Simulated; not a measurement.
# TiNa15F16, PBE +U: a self-consistent calculation at fixed positions

Program: an electronic-structure code (development build), plane waves with its own PAW datasets. The cell is a crystal's, with a point defect. It was generated, and needn't be a real material.

## Input

Lengths are in Å, energies in eV and positions fractional. Keys for the starting density, mixing and convergence are left out.

```yaml
crystal:
  lattice:
    - [-4.66403145, 4.66403145, 4.66403145]
    - [4.66403145, -4.66403145, 4.66403145]
    - [4.66403145, 4.66403145, -4.66403145]
  atoms:
    - { symbol: Ti, position: [0.0, 0.0, 0.0] }
    - { symbol: Na, position: [0.0, 0.25, 0.75] }
    - { symbol: Na, position: [0.0, 0.5, 0.5] }
    - { symbol: Na, position: [0.0, 0.75, 0.25] }
    - { symbol: Na, position: [0.25, 0.0, 0.75] }
    - { symbol: Na, position: [0.25, 0.25, 0.5] }
    - { symbol: Na, position: [0.25, 0.5, 0.25] }
    - { symbol: Na, position: [0.25, 0.75, 0.0] }
    - { symbol: Na, position: [0.5, 0.0, 0.5] }
    - { symbol: Na, position: [0.5, 0.25, 0.25] }
    - { symbol: Na, position: [0.5, 0.5, 0.0] }
    - { symbol: Na, position: [0.5, 0.75, 0.75] }
    - { symbol: Na, position: [0.75, 0.0, 0.25] }
    - { symbol: Na, position: [0.75, 0.25, 0.0] }
    - { symbol: Na, position: [0.75, 0.5, 0.75] }
    - { symbol: Na, position: [0.75, 0.75, 0.5] }
    - { symbol: F, position: [0.5, 0.5, 0.5] }
    - { symbol: F, position: [0.5, 0.75, 0.25] }
    - { symbol: F, position: [0.5, 0.0, 0.0] }
    - { symbol: F, position: [0.5, 0.25, 0.75] }
    - { symbol: F, position: [0.75, 0.5, 0.25] }
    - { symbol: F, position: [0.750945786, 0.750945786, 0.0] }
    - { symbol: F, position: [0.750945786, 0.0, 0.750945786] }
    - { symbol: F, position: [0.75, 0.25, 0.5] }
    - { symbol: F, position: [0.0, 0.5, 0.0] }
    - { symbol: F, position: [0.0, 0.750945786, 0.750945786] }
    - { symbol: F, position: [0.0, 0.0, 0.5] }
    - { symbol: F, position: [0.0, 0.249054214, 0.249054214] }
    - { symbol: F, position: [0.25, 0.5, 0.75] }
    - { symbol: F, position: [0.25, 0.75, 0.5] }
    - { symbol: F, position: [0.249054214, 0.0, 0.249054214] }
    - { symbol: F, position: [0.249054214, 0.249054214, 0.0] }
kpoints:
  mp_grid: { grid: [3, 3, 3], shift: [0.5, 0.5, 0.5] }
magnetization:
  spin_polarized: true
  initial_magnetization: 1.0
scf:
  occupations: { method: fermi_dirac }
hamiltonian:
  pseudopotentials: { kind: paw }
  xc: pbe
  hubbard:
    projectors: all-electron-ortho-atomic
    sites: [{ species: Ti, l: d, u_eff: 3.54 }]
basis:
  ecutwfc: 420
total_charge: 2
```

## Result

- Free energy: -37777.8688 eV per cell, -1180.5584 eV per atom (its zero depends on the PAW datasets)
- Energy extrapolated to zero smearing: -37777.8659 eV per cell
- Valence electrons: 257
- k-points at the start of the run: 14 (the crystal's symmetry wasn't imposed)
- Spin: collinear

Electrons near each atom are the smooth valence density's integral over a sphere (radii in Å: Ti 1.40, Na 1.40, F 0.96). The spheres may overlap, only waves up to 11 Å⁻¹ are summed, and the values aren't ionic charges. The spin moments are the program's own, from other spheres that don't overlap.

| Atom | Electrons | Spin moment, μB |
|---|---|---|
| Ti 1 | 10.12 | 0.85 |
| Na 2 | 8.41 | 0.00 |
| Na 3 | 8.39 | 0.00 |
| Na 4 | 8.41 | 0.00 |
| Na 5 | 8.41 | 0.00 |
| Na 6 | 8.41 | 0.00 |
| Na 7 | 8.41 | 0.00 |
| Na 8 | 8.41 | 0.00 |
| Na 9 | 8.39 | 0.00 |
| Na 10 | 8.41 | 0.00 |
| Na 11 | 8.39 | 0.00 |
| Na 12 | 8.41 | 0.00 |
| Na 13 | 8.41 | 0.00 |
| Na 14 | 8.41 | 0.00 |
| Na 15 | 8.41 | 0.00 |
| Na 16 | 8.41 | 0.00 |
| F 17 | 6.70 | 0.00 |
| F 18 | 6.71 | 0.00 |
| F 19 | 6.70 | 0.00 |
| F 20 | 6.71 | 0.00 |
| F 21 | 6.71 | 0.00 |
| F 22 | 6.68 | 0.00 |
| F 23 | 6.67 | -0.01 |
| F 24 | 6.71 | 0.00 |
| F 25 | 6.70 | 0.00 |
| F 26 | 6.67 | -0.01 |
| F 27 | 6.70 | 0.00 |
| F 28 | 6.67 | -0.01 |
| F 29 | 6.71 | 0.00 |
| F 30 | 6.71 | 0.00 |
| F 31 | 6.67 | -0.01 |
| F 32 | 6.68 | 0.00 |

Eigenvalues of the Hubbard occupation matrices (spin up; spin down):

- Ti 1 3d: 0.07 0.07 0.17 0.18 0.99; 0.04 0.06 0.06 0.14 0.15

Long-wave Fourier components of the smooth valence density, as its integral over the cell times exp(-iG·r), in electrons:

| h k l | d, Å | Re | Im |
|---|---|---|---|
| 0 1 -1 | 6.596 | 1.82 | 0.00 |
| 1 0 0 | 6.596 | 1.82 | 0.00 |
| 0 0 1 | 6.596 | 1.82 | 0.00 |
| 0 1 0 | 6.596 | 1.82 | 0.00 |
| 1 0 -1 | 6.596 | 1.82 | 0.00 |
| 1 -1 0 | 6.596 | 1.86 | 0.00 |
| 1 1 -1 | 4.664 | 1.01 | 0.00 |
| 1 -1 1 | 4.664 | 1.09 | 0.00 |
| 1 -1 -1 | 4.664 | 1.09 | 0.00 |
| 0 2 -1 | 3.808 | 1.28 | 0.00 |
| 1 0 1 | 3.808 | 1.27 | 0.00 |
| 1 1 0 | 3.808 | 1.26 | 0.00 |
| 2 0 -1 | 3.808 | 1.28 | 0.00 |
| 0 1 1 | 3.808 | 1.27 | 0.00 |

This state isn't known to be the ground state.
